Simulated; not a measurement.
# F12Bi2Ag, PBE: a self-consistent calculation at fixed positions

Program: an electronic-structure code (development build), plane waves with its own PAW datasets. The cell is strained, with displaced atoms. It was generated, and needn't be a real material.

## Input

Lengths are in Å, energies in eV and positions fractional. Keys for the starting density, mixing and convergence are left out.

```yaml
crystal:
  lattice:
    - [5.198278, -0.021043, 0.047479]
    - [2.321441, 5.068975, 0.06245]
    - [0.235509, 2.370291, 8.715985]
  atoms:
    - { symbol: F, position: [0.334418, 0.2259, 0.222328] }
    - { symbol: F, position: [0.644449, 0.783537, 0.784098] }
    - { symbol: F, position: [0.151771, 0.757198, 0.265935] }
    - { symbol: F, position: [0.881951, 0.197282, 0.713069] }
    - { symbol: F, position: [0.643255, 0.793056, 0.095567] }
    - { symbol: F, position: [0.323175, 0.236132, 0.865798] }
    - { symbol: F, position: [0.756918, 0.215232, 0.356317] }
    - { symbol: F, position: [0.224336, 0.825998, 0.622764] }
    - { symbol: Bi, position: [0.728432, 0.026037, 0.221307] }
    - { symbol: Bi, position: [0.291327, 0.974833, 0.759359] }
    - { symbol: F, position: [0.667372, 0.792068, 0.415472] }
    - { symbol: F, position: [0.319316, 0.234602, 0.58031] }
    - { symbol: F, position: [0.775487, 0.252595, 0.036396] }
    - { symbol: F, position: [0.196885, 0.730531, 0.956892] }
    - { symbol: Ag, position: [0.510169, 0.463858, 0.501157] }
kpoints:
  mp_grid: { grid: [4, 4, 2], shift: [0.0, 0.5, 0.0] }
magnetization:
  spin_polarized: false
scf:
  occupations: { method: fermi_dirac, width: 0.1128 }
  lower_state_search: "off"
hamiltonian:
  pseudopotentials: { kind: paw }
  xc: pbe
basis:
  ecutwfc: 420
```

## Result

- Free energy: -42070.3887 eV per cell, -2804.6926 eV per atom (its zero depends on the PAW datasets)
- Energy extrapolated to zero smearing: -42070.2639 eV per cell
- Valence electrons: 133
- k-points at the start of the run: 16
- Spin: not polarised

Electrons near each atom are the smooth valence density's integral over a sphere (radii in Å: F 0.96, Bi 1.40, Ag 1.40). The spheres may overlap, only waves up to 11 Å⁻¹ are summed, and the values aren't ionic charges.

| Atom | Electrons |
|---|---|
| F 1 | 6.74 |
| F 2 | 6.93 |
| F 3 | 6.65 |
| F 4 | 6.72 |
| F 5 | 6.60 |
| F 6 | 6.67 |
| F 7 | 6.82 |
| F 8 | 6.87 |
| Bi 9 | 13.71 |
| Bi 10 | 14.57 |
| F 11 | 6.72 |
| F 12 | 6.85 |
| F 13 | 6.71 |
| F 14 | 6.59 |
| Ag 15 | 17.93 |

Long-wave Fourier components of the smooth valence density, as its integral over the cell times exp(-iG·r), in electrons:

| h k l | d, Å | Re | Im |
|---|---|---|---|
| 0 0 1 | 8.694 | -11.6 | 0.84 |
| 0 1 0 | 4.889 | 19.0 | -4.37 |
| 0 1 1 | 4.860 | 12.8 | 6.91 |
| 1 0 0 | 4.718 | -26.7 | -0.82 |
| 1 1 0 | 4.452 | 13.9 | 3.69 |
| 0 0 2 | 4.347 | -10.3 | -2.85 |
| 1 0 -1 | 4.301 | -11.2 | 1.19 |
| 1 1 1 | 4.262 | 13.8 | -1.94 |
| 1 0 1 | 4.009 | 37.5 | 1.51 |
| 0 1 -1 | 3.841 | 13.1 | 2.98 |
| 0 1 2 | 3.799 | -37.7 | -4.61 |
| 1 1 -1 | 3.718 | -38.6 | 2.39 |
| 1 1 2 | 3.408 | 14.1 | 0.08 |
| 1 0 -2 | 3.339 | -10.2 | 4.78 |

This state isn't known to be the ground state.
